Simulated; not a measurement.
# BPrPd3, PBE: a self-consistent calculation at fixed positions

Program: an electronic-structure code (development build), plane waves with its own PAW datasets. The cell is strained, with displaced atoms. It was generated, and needn't be a real material.

## Input

Lengths are in Å, energies in eV and positions fractional. Keys for the starting density, mixing and convergence are left out.

```yaml
crystal:
  lattice:
    - [4.200196, -0.003325, -0.093878]
    - [-0.003325, 4.210649, 0.078515]
    - [-0.093878, 0.078515, 4.233204]
  atoms:
    - { symbol: B, position: [0.491681, 0.484743, 0.489826] }
    - { symbol: Pr, position: [0.99701, 0.996333, 0.011835] }
    - { symbol: Pd, position: [0.998131, 0.497956, 0.4916] }
    - { symbol: Pd, position: [0.498453, 0.002264, 0.503515] }
    - { symbol: Pd, position: [0.513967, 0.50143, 0.003542] }
kpoints:
  mp_grid: { grid: [4, 4, 4], shift: [0.5, 0.0, 0.5] }
magnetization:
  spin_polarized: false
scf:
  occupations: { method: fermi_dirac }
  lower_state_search: "off"
hamiltonian:
  pseudopotentials: { kind: paw }
  xc: pbe
basis:
  ecutwfc: 420
```

## Result

- Free energy: -28010.6259 eV per cell, -5602.1252 eV per atom (its zero depends on the PAW datasets)
- Energy extrapolated to zero smearing: -28010.3852 eV per cell
- Valence electrons: 70
- k-points at the start of the run: 32
- Spin: not polarised

Electrons near each atom are the smooth valence density's integral over a sphere (radii in Å: B 1.15, Pr 1.40, Pd 1.40). The spheres may overlap, only waves up to 11 Å⁻¹ are summed, and the values aren't ionic charges.

| Atom | Electrons |
|---|---|
| B 1 | 3.31 |
| Pr 2 | 10.56 |
| Pd 3 | 17.63 |
| Pd 4 | 17.63 |
| Pd 5 | 17.62 |

Long-wave Fourier components of the smooth valence density, as its integral over the cell times exp(-iG·r), in electrons:

| h k l | d, Å | Re | Im |
|---|---|---|---|
| 0 0 1 | 4.228 | -8.12 | -1.51 |
| 0 1 0 | 4.208 | -8.11 | -0.27 |
| 1 0 0 | 4.197 | -8.06 | 1.33 |
| 1 0 -1 | 3.047 | -4.68 | 2.16 |
| 0 1 1 | 3.040 | -4.73 | 1.52 |
| 1 -1 0 | 2.972 | -4.75 | -1.27 |
| 1 1 0 | 2.971 | -4.79 | -0.90 |
| 0 1 -1 | 2.929 | -4.77 | -0.12 |
| 1 0 1 | 2.914 | -4.66 | 0.25 |
| 1 -1 -1 | 2.500 | 32.6 | -0.22 |
| 1 1 -1 | 2.437 | 31.6 | -0.45 |
| 1 1 1 | 2.425 | 31.4 | -0.99 |
| 1 -1 1 | 2.368 | 30.5 | -0.74 |
| 0 0 2 | 2.114 | 27.3 | -0.20 |

This state isn't known to be the ground state.
